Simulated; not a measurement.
# Mn2P2Mg2, PBEsol: a self-consistent calculation at fixed positions

Program: an electronic-structure code (development build), plane waves with its own PAW datasets. The cell is a known structure type with other elements put in, at an estimated volume. It was generated, and needn't be a real material.

## Input

Lengths are in Å, energies in eV and positions fractional. Keys for the starting density, mixing and convergence are left out.

```yaml
crystal:
  lattice:
    - [3.625832, 0.0, 0.0]
    - [0.0, 3.625832, 0.0]
    - [0.0, 0.0, 6.76125]
  atoms:
    - { symbol: Mn, position: [0.0, 0.0, 0.0] }
    - { symbol: Mn, position: [0.5, 0.5, 0.0] }
    - { symbol: P, position: [0.0, 0.5, 0.1764] }
    - { symbol: P, position: [0.5, 0.0, 0.8236] }
    - { symbol: Mg, position: [0.0, 0.5, 0.6414] }
    - { symbol: Mg, position: [0.5, 0.0, 0.3586] }
kpoints:
  mp_grid: { grid: [5, 5, 3], shift: [0.5, 0.5, 0.5] }
magnetization:
  spin_polarized: false
scf:
  occupations: { method: fermi_dirac }
  lower_state_search: "off"
hamiltonian:
  pseudopotentials: { kind: paw }
  xc: pbesol
basis:
  ecutwfc: 420
```

## Result

- Free energy: -13044.1315 eV per cell, -2174.0219 eV per atom (its zero depends on the PAW datasets)
- Energy extrapolated to zero smearing: -13044.0064 eV per cell
- Valence electrons: 60
- k-points at the start of the run: 12
- Spin: not polarised

Electrons near each atom are the smooth valence density's integral over a sphere (radii in Å: Mn 1.40, P 1.39, Mg 1.40). The spheres may overlap, only waves up to 11 Å⁻¹ are summed, and the values aren't ionic charges.

| Atom | Electrons |
|---|---|
| Mn 1 | 15.68 |
| Mn 2 | 15.68 |
| P 3 | 5.37 |
| P 4 | 5.37 |
| Mg 5 | 8.91 |
| Mg 6 | 8.91 |

Long-wave Fourier components of the smooth valence density, as its integral over the cell times exp(-iG·r), in electrons:

| h k l | d, Å | Re | Im |
|---|---|---|---|
| 0 0 1 | 6.761 | 20.0 | 0.00 |
| 0 0 2 | 3.381 | 16.7 | 0.00 |
| 0 1 1 | 3.195 | 0.00 | -7.62 |
| 0 1 -1 | 3.195 | 0.00 | 7.62 |
| 1 0 1 | 3.195 | 0.00 | 7.62 |
| 1 0 -1 | 3.195 | 0.00 | -7.62 |
| 1 1 0 | 2.564 | 3.25 | 0.00 |
| 1 -1 0 | 2.564 | 3.25 | 0.00 |
| 0 1 2 | 2.473 | 0.00 | 14.3 |
| 0 1 -2 | 2.473 | 0.00 | -14.3 |
| 1 0 2 | 2.473 | 0.00 | -14.3 |
| 1 0 -2 | 2.473 | 0.00 | 14.3 |
| 1 1 1 | 2.397 | 24.9 | 0.00 |
| 1 1 -1 | 2.397 | 24.9 | 0.00 |

This state isn't known to be the ground state.
